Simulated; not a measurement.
# Ag2P2Ba2, a composed functional: a self-consistent calculation at fixed positions

Program: an electronic-structure code (development build), plane waves with its own PAW datasets. The cell is a known structure type with other elements put in, at an estimated volume. It was generated, and needn't be a real material.

## Input

Lengths are in Å, energies in eV and positions fractional. Keys for the starting density, mixing and convergence are left out.

```yaml
crystal:
  lattice:
    - [2.286008, 3.959477, 0.0]
    - [-2.286008, 3.959477, 0.0]
    - [0.0, 0.0, 8.674258]
  atoms:
    - { symbol: Ag, position: [0.0, 0.0, 0.0] }
    - { symbol: Ag, position: [0.0, 0.0, 0.5] }
    - { symbol: P, position: [0.3333, 0.3334, 0.75] }
    - { symbol: P, position: [0.6666, 0.6667, 0.25] }
    - { symbol: Ba, position: [0.3333, 0.3334, 0.25] }
    - { symbol: Ba, position: [0.6666, 0.6667, 0.75] }
kpoints:
  mp_grid: { grid: [3, 3, 1], shift: [0, 0, 0] }
magnetization:
  spin_polarized: false
scf:
  occupations: { method: fermi_dirac }
hamiltonian:
  pseudopotentials: { kind: paw }
  xc:
    exchange: pbe
    correlation: pbe
    exx: { coeff: 0.385, omega: 0.213 }
basis:
  ecutwfc: 420
```

## Result

The hybrid ran on the mesh above. Its free energy and density were then corrected to a 5×5×2 mesh, by adding the change that a PBE run showed between the two meshes.

- Free energy: -28615.3994 eV per cell, -4769.2332 eV per atom (its zero depends on the PAW datasets)
- Valence electrons: 68
- k-points at the start of the run: 4
- Spin: not polarised

Electrons near each atom are the smooth valence density's integral over a sphere (radii in Å: Ag 1.40, P 1.39, Ba 1.40). The spheres may overlap, only waves up to 11 Å⁻¹ are summed, and the values aren't ionic charges.

| Atom | Electrons |
|---|---|
| Ag 1 | 17.90 |
| Ag 2 | 17.90 |
| P 3 | 4.54 |
| P 4 | 4.54 |
| Ba 5 | 7.63 |
| Ba 6 | 7.63 |

Long-wave Fourier components of the smooth valence density, as its integral over the cell times exp(-iG·r), in electrons:

| h k l | d, Å | Re | Im |
|---|---|---|---|
| 0 0 2 | 4.337 | 12.8 | 0.00 |
| 0 1 0 | 3.959 | 21.7 | 0.00 |
| 1 0 0 | 3.959 | 21.7 | 0.00 |
| 1 1 0 | 3.959 | 21.7 | 0.00 |
| 0 1 1 | 3.602 | -3.49 | 0.00 |
| 0 1 -1 | 3.602 | 3.49 | 0.00 |
| 1 0 1 | 3.602 | -3.49 | 0.00 |
| 1 0 -1 | 3.602 | 3.49 | 0.00 |
| 1 1 1 | 3.602 | 3.49 | 0.00 |
| 1 1 -1 | 3.602 | -3.49 | 0.00 |
| 0 1 2 | 2.924 | 29.8 | 0.00 |
| 0 1 -2 | 2.924 | 29.8 | 0.00 |
| 1 0 2 | 2.924 | 29.8 | 0.00 |
| 1 0 -2 | 2.924 | 29.8 | 0.00 |

This state isn't known to be the ground state.
